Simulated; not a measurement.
# Rb2Li2Cr2F8, r2SCAN: a self-consistent calculation at fixed positions

Program: an electronic-structure code (development build), plane waves with its own PAW datasets. The cell is a known structure type with other elements put in, then strained and with its atoms displaced. It was generated, and needn't be a real material.

## Input

Lengths are in Å, energies in eV and positions fractional. Keys for the starting density, mixing and convergence are left out.

```yaml
crystal:
  lattice:
    - [5.573431, 0.02036, -0.06716]
    - [-2.769084, 4.746394, 0.047515]
    - [-0.113452, 0.027182, 9.485781]
  atoms:
    - { symbol: Rb, position: [0.997605, 0.99215, 0.995492] }
    - { symbol: Rb, position: [0.996091, 0.989774, 0.505622] }
    - { symbol: Li, position: [0.341453, 0.671982, 0.185211] }
    - { symbol: Li, position: [0.66765, 0.335035, 0.67869] }
    - { symbol: Cr, position: [0.342562, 0.679006, 0.791851] }
    - { symbol: Cr, position: [0.666436, 0.329887, 0.293362] }
    - { symbol: F, position: [0.332628, 0.659767, 0.967398] }
    - { symbol: F, position: [0.675794, 0.339503, 0.478818] }
    - { symbol: F, position: [0.394393, 0.348137, 0.240965] }
    - { symbol: F, position: [0.646544, 0.033478, 0.233941] }
    - { symbol: F, position: [0.971596, 0.608219, 0.234778] }
    - { symbol: F, position: [0.352734, 0.394975, 0.736877] }
    - { symbol: F, position: [0.043843, 0.647829, 0.741256] }
    - { symbol: F, position: [0.612904, 0.966731, 0.736194] }
kpoints:
  mp_grid: { grid: [4, 4, 2], shift: [0.5, 0.0, 0.0] }
magnetization:
  spin_polarized: false
scf:
  occupations: { method: fermi_dirac }
  lower_state_search: "off"
hamiltonian:
  pseudopotentials: { kind: paw }
  xc: r2scan
basis:
  ecutwfc: 500
```

## Result

- Free energy: -20213.8511 eV per cell, -1443.8465 eV per atom (its zero depends on the PAW datasets)
- Energy extrapolated to zero smearing: -20213.6904 eV per cell
- Valence electrons: 108
- k-points at the start of the run: 16
- Spin: not polarised

Electrons near each atom are the smooth valence density's integral over a sphere (radii in Å: Rb 1.40, Li 1.40, Cr 1.40, F 0.96). The spheres may overlap, only waves up to 11 Å⁻¹ are summed, and the values aren't ionic charges.

| Atom | Electrons |
|---|---|
| Rb 1 | 7.45 |
| Rb 2 | 7.45 |
| Li 3 | 3.20 |
| Li 4 | 3.28 |
| Cr 5 | 17.05 |
| Cr 6 | 16.36 |
| F 7 | 6.86 |
| F 8 | 6.81 |
| F 9 | 6.88 |
| F 10 | 6.85 |
| F 11 | 6.83 |
| F 12 | 6.85 |
| F 13 | 6.88 |
| F 14 | 6.89 |

Long-wave Fourier components of the smooth valence density, as its integral over the cell times exp(-iG·r), in electrons:

| h k l | d, Å | Re | Im |
|---|---|---|---|
| 0 0 1 | 9.484 | -0.11 | 0.99 |
| 1 0 0 | 4.824 | -13.2 | 0.45 |
| 1 -1 0 | 4.792 | -13.7 | 0.06 |
| 0 1 0 | 4.756 | -12.2 | 1.02 |
| 0 0 2 | 4.742 | -36.2 | 6.40 |
| 1 0 -1 | 4.331 | -21.7 | -16.8 |
| 1 -1 -1 | 4.319 | 22.2 | 16.6 |
| 1 0 1 | 4.269 | 21.6 | -17.2 |
| 0 1 1 | 4.262 | -22.1 | 17.4 |
| 0 1 -1 | 4.242 | 22.7 | 16.6 |
| 1 -1 1 | 4.237 | -21.9 | 17.2 |
| 1 0 -2 | 3.412 | 18.5 | 5.89 |
| 1 -1 -2 | 3.411 | 19.7 | 3.75 |
| 0 1 2 | 3.368 | 16.6 | -5.26 |

This state isn't known to be the ground state.
